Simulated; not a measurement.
# NiO2H2, HSE06: a self-consistent calculation at fixed positions

Program: an electronic-structure code (development build), plane waves with its own PAW datasets. The cell is strained, with displaced atoms. It was generated, and needn't be a real material.

## Input

Lengths are in Å, energies in eV and positions fractional. Keys for the starting density, mixing and convergence are left out.

```yaml
crystal:
  lattice:
    - [3.211765, 0.055179, -0.021701]
    - [-1.558096, 2.725674, 0.034394]
    - [-0.031967, 0.040046, 4.711415]
  atoms:
    - { symbol: Ni, position: [0.012, 0.021858, 0.992612], spin: 2.0 }
    - { symbol: O, position: [0.341851, 0.677862, 0.228396] }
    - { symbol: O, position: [0.681671, 0.325188, 0.787357] }
    - { symbol: H, position: [0.343407, 0.667941, 0.450546] }
    - { symbol: H, position: [0.670331, 0.34184, 0.533725] }
kpoints:
  mp_grid: { grid: [4, 4, 2], shift: [0, 0, 0] }
magnetization:
  spin_polarized: true
scf:
  occupations: { method: fermi_dirac }
hamiltonian:
  pseudopotentials: { kind: paw }
  xc: hse06
basis:
  ecutwfc: 420
```

## Result

The hybrid ran on the mesh above. Its free energy and density were then corrected to a 6×6×4 mesh, by adding the change that a PBE run showed between the two meshes.

- Free energy: -7003.8638 eV per cell, -1400.7728 eV per atom (its zero depends on the PAW datasets)
- Valence electrons: 32
- k-points at the start of the run: 20
- Spin: collinear
- Total spin moment of the cell: about 2.0 μB

Electrons near each atom are the smooth valence density's integral over a sphere (radii in Å: Ni 1.38, O 0.95, H 0.66). The spheres may overlap, only waves up to 11 Å⁻¹ are summed, and the values aren't ionic charges. The spin moments are the program's own, from other spheres that don't overlap.

| Atom | Electrons | Spin moment, μB |
|---|---|---|
| Ni 1 | 17.39 | 1.71 |
| O 2 | 5.80 | 0.06 |
| O 3 | 5.72 | 0.08 |
| H 4 | 0.87 | 0.00 |
| H 5 | 0.63 | 0.00 |

Long-wave Fourier components of the smooth valence density, as its integral over the cell times exp(-iG·r), in electrons:

| h k l | d, Å | Re | Im |
|---|---|---|---|
| 0 0 1 | 4.711 | 16.3 | 0.54 |
| 1 0 0 | 2.816 | 8.39 | -0.68 |
| 0 1 0 | 2.752 | 8.54 | -1.69 |
| 1 -1 0 | 2.732 | 7.64 | 1.13 |
| 1 0 -1 | 2.420 | 18.3 | -1.66 |
| 1 0 1 | 2.413 | 5.07 | 0.56 |
| 0 1 1 | 2.394 | 18.4 | -1.42 |
| 1 -1 -1 | 2.385 | 5.26 | 0.25 |
| 0 1 -1 | 2.358 | 4.72 | -2.49 |
| 0 0 2 | 2.355 | 5.42 | 1.86 |
| 1 -1 1 | 2.342 | 17.4 | 0.70 |
| 1 0 -2 | 1.810 | 13.0 | -1.44 |
| 0 1 2 | 1.805 | 12.9 | -0.87 |
| 1 0 2 | 1.804 | 10.4 | 0.05 |

This state isn't known to be the ground state.
